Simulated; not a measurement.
# Rh3B2Ce, PBE: a self-consistent calculation at fixed positions

Program: an electronic-structure code (development build), plane waves with its own PAW datasets. The cell is strained, with displaced atoms. It was generated, and needn't be a real material.

## Input

Lengths are in Å, energies in eV and positions fractional. Keys for the starting density, mixing and convergence are left out.

```yaml
crystal:
  lattice:
    - [5.517989, 0.009254, 0.012403]
    - [-2.75098, 4.77755, -0.003915]
    - [0.006984, 0.001487, 3.096405]
  atoms:
    - { symbol: Rh, position: [0.977783, 0.473896, 0.478443], spin: 1.0 }
    - { symbol: Rh, position: [0.50653, 0.032068, 0.4877], spin: 1.0 }
    - { symbol: Rh, position: [0.518441, 0.529018, 0.485614], spin: 1.0 }
    - { symbol: B, position: [0.345286, 0.656518, 0.971422] }
    - { symbol: B, position: [0.672113, 0.338965, 0.955361] }
    - { symbol: Ce, position: [0.999667, 0.984529, 0.038602], spin: 1.0 }
kpoints:
  mp_grid: { grid: [4, 4, 6], shift: [0.0, 0.5, 0.5] }
magnetization:
  spin_polarized: true
scf:
  occupations: { method: fermi_dirac, width: 0.0533 }
hamiltonian:
  pseudopotentials: { kind: paw }
  xc: pbe
basis:
  ecutwfc: 420
```

## Result

- Free energy: -26099.5497 eV per cell, -4349.9250 eV per atom (its zero depends on the PAW datasets)
- Energy extrapolated to zero smearing: -26099.5257 eV per cell
- Valence electrons: 69
- k-points at the start of the run: 48
- Spin: collinear
- Total spin moment of the cell: about 0.6 μB

Electrons near each atom are the smooth valence density's integral over a sphere (radii in Å: Rh 1.40, B 1.15, Ce 1.40). The spheres may overlap, only waves up to 11 Å⁻¹ are summed, and the values aren't ionic charges. The spin moments are the program's own, from other spheres that don't overlap.

| Atom | Electrons | Spin moment, μB |
|---|---|---|
| Rh 1 | 16.62 | -0.02 |
| Rh 2 | 16.60 | -0.02 |
| Rh 3 | 16.68 | -0.02 |
| B 4 | 2.88 | 0.00 |
| B 5 | 3.17 | 0.00 |
| Ce 6 | 9.46 | 0.59 |

Long-wave Fourier components of the smooth valence density, as its integral over the cell times exp(-iG·r), in electrons:

| h k l | d, Å | Re | Im |
|---|---|---|---|
| 1 0 0 | 4.787 | -8.31 | 4.31 |
| 0 1 0 | 4.782 | -8.29 | -1.82 |
| 1 -1 0 | 4.773 | -7.82 | -1.60 |
| 0 0 1 | 3.096 | -25.3 | -3.79 |
| 1 1 0 | 2.764 | -3.51 | -3.20 |
| 2 -1 0 | 2.759 | -3.86 | -0.16 |
| 1 -2 0 | 2.756 | -3.13 | -8.83 |
| 1 0 1 | 2.605 | 11.8 | -3.49 |
| 1 -1 1 | 2.602 | 11.5 | 0.48 |
| 0 1 1 | 2.600 | 11.3 | 2.28 |
| 0 1 -1 | 2.598 | 11.3 | 1.72 |
| 1 0 -1 | 2.595 | 11.4 | -1.92 |
| 1 -1 -1 | 2.594 | 11.5 | 0.32 |
| 2 0 0 | 2.393 | 26.9 | -0.19 |

This state isn't known to be the ground state. An open f shell has many self-consistent states, and a run often ends in a higher one.
